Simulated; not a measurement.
# Ag4Mg4Sb4, PBE: a self-consistent calculation at fixed positions

Program: an electronic-structure code (development build), plane waves with its own PAW datasets. The cell is strained, with displaced atoms. It was generated, and needn't be a real material.

## Input

Lengths are in Å, energies in eV and positions fractional. Keys for the starting density, mixing and convergence are left out.

```yaml
crystal:
  lattice:
    - [-6.865612, 0.092063, 0.000522]
    - [-0.000522, 0.160144, 6.685736]
    - [-3.52513, 6.916603, 3.503273]
  atoms:
    - { symbol: Ag, position: [0.595543, 0.09615, 0.255604] }
    - { symbol: Ag, position: [0.118323, 0.668353, 0.246482] }
    - { symbol: Ag, position: [0.806767, 0.8351, 0.771325] }
    - { symbol: Ag, position: [0.337489, 0.300728, 0.793009] }
    - { symbol: Mg, position: [0.289423, 0.235467, 0.469049] }
    - { symbol: Mg, position: [0.803605, 0.78905, 0.446492] }
    - { symbol: Mg, position: [0.999151, 0.503787, 0.007153] }
    - { symbol: Mg, position: [0.450175, 0.060086, 0.012741] }
    - { symbol: Sb, position: [0.964596, 0.00325, 0.01726] }
    - { symbol: Sb, position: [0.51616, 0.450898, 0.004967] }
    - { symbol: Sb, position: [0.275403, 0.785776, 0.488855] }
    - { symbol: Sb, position: [0.740886, 0.230845, 0.534296] }
kpoints:
  mp_grid: { grid: [3, 3, 3], shift: [0.0, 0.5, 0.0] }
magnetization:
  spin_polarized: false
scf:
  occupations: { method: fermi_dirac }
  lower_state_search: "off"
hamiltonian:
  pseudopotentials: { kind: paw }
  xc: pbe
basis:
  ecutwfc: 420
```

## Result

- Free energy: -63994.9241 eV per cell, -5332.9103 eV per atom (its zero depends on the PAW datasets)
- Energy extrapolated to zero smearing: -63994.8840 eV per cell
- Valence electrons: 176
- k-points at the start of the run: 14
- Spin: not polarised

Electrons near each atom are the smooth valence density's integral over a sphere (radii in Å: Ag 1.40, Mg 1.40, Sb 1.40). The spheres may overlap, only waves up to 11 Å⁻¹ are summed, and the values aren't ionic charges.

| Atom | Electrons |
|---|---|
| Ag 1 | 18.41 |
| Ag 2 | 18.07 |
| Ag 3 | 18.10 |
| Ag 4 | 18.19 |
| Mg 5 | 8.76 |
| Mg 6 | 8.84 |
| Mg 7 | 8.66 |
| Mg 8 | 9.15 |
| Sb 9 | 13.15 |
| Sb 10 | 13.21 |
| Sb 11 | 13.17 |
| Sb 12 | 13.04 |

Long-wave Fourier components of the smooth valence density, as the integral over the cell of the density times exp(-iG·r), in electrons:

| h k l | d, Å | Re | Im |
|---|---|---|---|
| 0 0 1 | 6.783 | 7.62 | -6.56 |
| 1 0 1 | 6.192 | -4.77 | -2.67 |
| 0 1 1 | 6.109 | 2.35 | -12.6 |
| 1 0 0 | 6.059 | -6.34 | 0.91 |
| 0 1 0 | 5.883 | 16.3 | -4.00 |
| 1 -1 0 | 4.789 | 0.20 | -16.9 |
| 1 1 1 | 4.785 | 2.75 | -5.80 |
| 1 1 2 | 4.011 | 21.7 | -61.2 |
| 1 -1 -1 | 3.941 | 24.4 | -55.3 |
| 1 -1 1 | 3.884 | 13.8 | 46.3 |
| 0 1 2 | 3.830 | -6.04 | -11.4 |
| 1 0 2 | 3.824 | 6.98 | -6.00 |
| 1 1 0 | 3.816 | -9.20 | 58.6 |
| 1 0 -1 | 3.730 | 6.09 | 1.56 |

This state isn't known to be the ground state.
